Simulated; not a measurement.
# Tl2Sm4, PBE: a self-consistent calculation at fixed positions

Program: an electronic-structure code (development build), plane waves with its own PAW datasets. The cell matches entry 1541073 of the Crystallography Open Database, at 0.984 times its volume per atom.

## Input

Lengths are in Å, energies in eV and positions fractional. Keys for the starting density, mixing and convergence are left out.

```yaml
crystal:
  lattice:
    - [5.41582355, 0.0, 0.0]
    - [-2.70791177, 4.69024244, 0.0]
    - [0.0, 0.0, 6.74168081]
  atoms:
    - { symbol: Tl, position: [0.3333, 0.6667, 0.25] }
    - { symbol: Tl, position: [0.6666, 0.3333, 0.75] }
    - { symbol: Sm, position: [0.3333, 0.6667, 0.75], spin: 5.0 }
    - { symbol: Sm, position: [0.6666, 0.3333, 0.25], spin: 5.0 }
    - { symbol: Sm, position: [0.0, 0.0, 0.0], spin: 5.0 }
    - { symbol: Sm, position: [0.0, 0.0, 0.5], spin: 5.0 }
kpoints:
  mp_grid: { grid: [4, 4, 3], shift: [0.0, 0.0, 0.0] }
magnetization:
  spin_polarized: true
scf:
  occupations: { method: fermi_dirac, width: 0.0299 }
hamiltonian:
  pseudopotentials: { kind: paw }
  xc: pbe
basis:
  ecutwfc: 420
```

## Result

- Free energy: -55867.8383 eV per cell, -9311.3064 eV per atom (its zero depends on the PAW datasets)
- Energy extrapolated to zero smearing: -55867.7857 eV per cell
- Valence electrons: 90
- k-points at the start of the run: 26 (the crystal's symmetry wasn't imposed)
- Spin: collinear
- Total spin moment of the cell: about 24.3 μB

Electrons near each atom are the smooth valence density's integral over a sphere (radii in Å: Tl 1.40, Sm 1.40). The spheres may overlap, only waves up to 11 Å⁻¹ are summed, and the values aren't ionic charges. The spin moments are the program's own, from other spheres that don't overlap.

| Atom | Electrons | Spin moment, μB |
|---|---|---|
| Tl 1 | 11.46 | -0.02 |
| Tl 2 | 11.46 | -0.02 |
| Sm 3 | 13.82 | 5.69 |
| Sm 4 | 13.82 | 5.69 |
| Sm 5 | 13.82 | 5.87 |
| Sm 6 | 13.82 | 5.87 |

Long-wave Fourier components of the smooth valence density, as its integral over the cell times exp(-iG·r), in electrons:

| h k l | d, Å | Re | Im |
|---|---|---|---|
| 0 1 0 | 4.690 | 2.14 | 0.00 |
| 1 0 0 | 4.690 | 2.13 | -0.01 |
| 1 -1 0 | 4.690 | 2.13 | -0.01 |
| 0 1 1 | 3.850 | -3.39 | 0.00 |
| 0 1 -1 | 3.850 | 3.39 | 0.00 |
| 1 0 1 | 3.850 | 3.39 | 0.00 |
| 1 0 -1 | 3.850 | -3.39 | 0.00 |
| 1 -1 1 | 3.850 | -3.39 | 0.00 |
| 1 -1 -1 | 3.850 | 3.39 | 0.00 |
| 0 0 2 | 3.371 | -15.6 | 0.00 |
| 0 1 2 | 2.737 | 30.0 | 0.00 |
| 0 1 -2 | 2.737 | 30.0 | 0.00 |
| 1 0 2 | 2.737 | 30.0 | 0.00 |
| 1 0 -2 | 2.737 | 30.0 | 0.00 |

This state isn't known to be the ground state. An open f shell has many self-consistent states, and a run often ends in a higher one.
